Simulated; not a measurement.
# Ir5PtHf2, PBE: a self-consistent calculation at fixed positions

Program: an electronic-structure code (development build), plane waves with its own PAW datasets. The cell is a crystal's, with a point defect. It was generated, and needn't be a real material.

## Input

Lengths are in Å, energies in eV and positions fractional. Keys for the starting density, mixing and convergence are left out.

```yaml
crystal:
  lattice:
    - [3.91808, -0.042853, -3.970213]
    - [-0.037831, 3.904008, 0.005022]
    - [3.868272, -0.032809, 3.920405]
  atoms:
    - { symbol: Ir, position: [0.259233, 0.501343, 0.732166] }
    - { symbol: Ir, position: [0.722429, 0.506025, 0.266341] }
    - { symbol: Ir, position: [0.004792, 0.971478, 0.492988] }
    - { symbol: Ir, position: [0.537128, 0.952433, 0.981084] }
    - { symbol: Ir, position: [0.241189, 0.478073, 0.266808] }
    - { symbol: Pt, position: [0.751631, 0.531167, 0.748544] }
    - { symbol: Hf, position: [0.990133, 0.994113, 0.955548] }
    - { symbol: Hf, position: [0.460609, 0.024626, 0.480871] }
kpoints:
  mp_grid: { grid: [3, 5, 3], shift: [0.5, 0.0, 0.5] }
magnetization:
  spin_polarized: false
scf:
  occupations: { method: fermi_dirac }
  lower_state_search: "off"
hamiltonian:
  pseudopotentials: { kind: paw }
  xc: pbe
basis:
  ecutwfc: 420
```

## Result

- Free energy: -103645.6154 eV per cell, -12955.7019 eV per atom (its zero depends on the PAW datasets)
- Energy extrapolated to zero smearing: -103645.5301 eV per cell
- Valence electrons: 155
- k-points at the start of the run: 23
- Spin: not polarised

Electrons near each atom are the smooth valence density's integral over a sphere (radii in Å: Ir 1.40, Pt 1.40, Hf 1.40). The spheres may overlap, only waves up to 11 Å⁻¹ are summed, and the values aren't ionic charges.

| Atom | Electrons |
|---|---|
| Ir 1 | 16.33 |
| Ir 2 | 16.21 |
| Ir 3 | 16.36 |
| Ir 4 | 16.34 |
| Ir 5 | 16.31 |
| Pt 6 | 17.49 |
| Hf 7 | 24.49 |
| Hf 8 | 24.68 |

Long-wave Fourier components of the smooth valence density, as its integral over the cell times exp(-iG·r), in electrons:

| h k l | d, Å | Re | Im |
|---|---|---|---|
| 1 0 0 | 5.577 | -1.36 | -0.49 |
| 0 0 1 | 5.507 | -5.56 | 5.62 |
| 1 0 -1 | 3.945 | 17.4 | 3.83 |
| 0 1 0 | 3.903 | 14.3 | 4.86 |
| 1 0 1 | 3.892 | 12.5 | 17.5 |
| 1 -1 0 | 3.222 | 8.47 | -4.01 |
| 0 1 -1 | 3.203 | 6.93 | 1.94 |
| 1 1 0 | 3.175 | -2.40 | 0.23 |
| 0 1 1 | 3.167 | -1.49 | 7.45 |
| 2 0 0 | 2.788 | 11.3 | 2.38 |
| 1 -1 1 | 2.783 | 13.2 | 17.2 |
| 1 -1 -1 | 2.778 | 14.4 | 7.74 |
| 1 1 -1 | 2.772 | 13.8 | -3.87 |
| 0 0 2 | 2.753 | 11.1 | 17.2 |

This state isn't known to be the ground state.
